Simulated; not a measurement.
# Rb4Ga4H8, r2SCAN: a self-consistent calculation at fixed positions

Program: an electronic-structure code (development build), plane waves with its own PAW datasets. The cell is strained, with displaced atoms. It was generated, and needn't be a real material.

## Input

Lengths are in Å, energies in eV and positions fractional. Keys for the starting density, mixing and convergence are left out.

```yaml
crystal:
  lattice:
    - [7.564446, -0.046629, -0.096078]
    - [-0.02805, 4.595138, -0.061636]
    - [-0.123057, -0.131231, 9.618486]
  atoms:
    - { symbol: Rb, position: [0.378844, 0.267973, 0.171843] }
    - { symbol: Rb, position: [0.113029, 0.739056, 0.676526] }
    - { symbol: Rb, position: [0.896404, 0.247807, 0.322589] }
    - { symbol: Rb, position: [0.621125, 0.749023, 0.824485] }
    - { symbol: Ga, position: [0.441611, 0.253381, 0.536583] }
    - { symbol: Ga, position: [0.05941, 0.734039, 0.038538] }
    - { symbol: Ga, position: [0.935346, 0.231968, 0.965816] }
    - { symbol: Ga, position: [0.570163, 0.766251, 0.463151] }
    - { symbol: H, position: [0.219205, 0.240887, 0.475426] }
    - { symbol: H, position: [0.278409, 0.745842, 0.976466] }
    - { symbol: H, position: [0.724498, 0.265701, 0.00828] }
    - { symbol: H, position: [0.77613, 0.75656, 0.524067] }
    - { symbol: H, position: [0.100665, 0.745334, 0.205166] }
    - { symbol: H, position: [0.402805, 0.256233, 0.700584] }
    - { symbol: H, position: [0.608587, 0.75865, 0.296512] }
    - { symbol: H, position: [0.898765, 0.266644, 0.790784] }
kpoints:
  mp_grid: { grid: [3, 4, 2], shift: [0.0, 0.5, 0.5] }
magnetization:
  spin_polarized: false
scf:
  occupations: { method: fermi_dirac }
  lower_state_search: "off"
hamiltonian:
  pseudopotentials: { kind: paw }
  xc: r2scan
basis:
  ecutwfc: 500
```

## Result

- Free energy: -28405.3390 eV per cell, -1775.3337 eV per atom (its zero depends on the PAW datasets)
- Energy extrapolated to zero smearing: -28405.3390 eV per cell
- Valence electrons: 96
- k-points at the start of the run: 12
- Spin: not polarised

Electrons near each atom are the smooth valence density's integral over a sphere (radii in Å: Rb 1.40, Ga 1.40, H 0.66). The spheres may overlap, only waves up to 11 Å⁻¹ are summed, and the values aren't ionic charges.

| Atom | Electrons |
|---|---|
| Rb 1 | 7.45 |
| Rb 2 | 7.45 |
| Rb 3 | 7.45 |
| Rb 4 | 7.46 |
| Ga 5 | 12.20 |
| Ga 6 | 12.23 |
| Ga 7 | 12.24 |
| Ga 8 | 12.27 |
| H 9 | 0.64 |
| H 10 | 0.64 |
| H 11 | 0.67 |
| H 12 | 0.67 |
| H 13 | 0.68 |
| H 14 | 0.68 |
| H 15 | 0.67 |
| H 16 | 0.65 |

Long-wave Fourier components of the smooth valence density, as its integral over the cell times exp(-iG·r), in electrons:

| h k l | d, Å | Re | Im |
|---|---|---|---|
| 0 0 1 | 9.614 | 0.23 | -0.18 |
| 1 0 0 | 7.562 | 0.97 | 0.90 |
| 1 0 -1 | 6.019 | 33.6 | 0.39 |
| 1 0 1 | 5.871 | 32.0 | -1.06 |
| 0 0 2 | 4.807 | 25.5 | -0.58 |
| 0 1 0 | 4.594 | -0.19 | -0.01 |
| 0 1 -1 | 4.189 | 6.89 | -0.26 |
| 1 0 -2 | 4.105 | 19.0 | 1.16 |
| 0 1 1 | 4.101 | -8.88 | 0.10 |
| 1 0 2 | 4.010 | -19.8 | 0.74 |
| 1 -1 0 | 3.949 | 0.51 | 1.79 |
| 1 1 0 | 3.904 | -1.40 | 2.22 |
| 2 0 0 | 3.781 | 29.0 | -0.75 |
| 1 -1 1 | 3.665 | -10.7 | 0.06 |

This state isn't known to be the ground state.
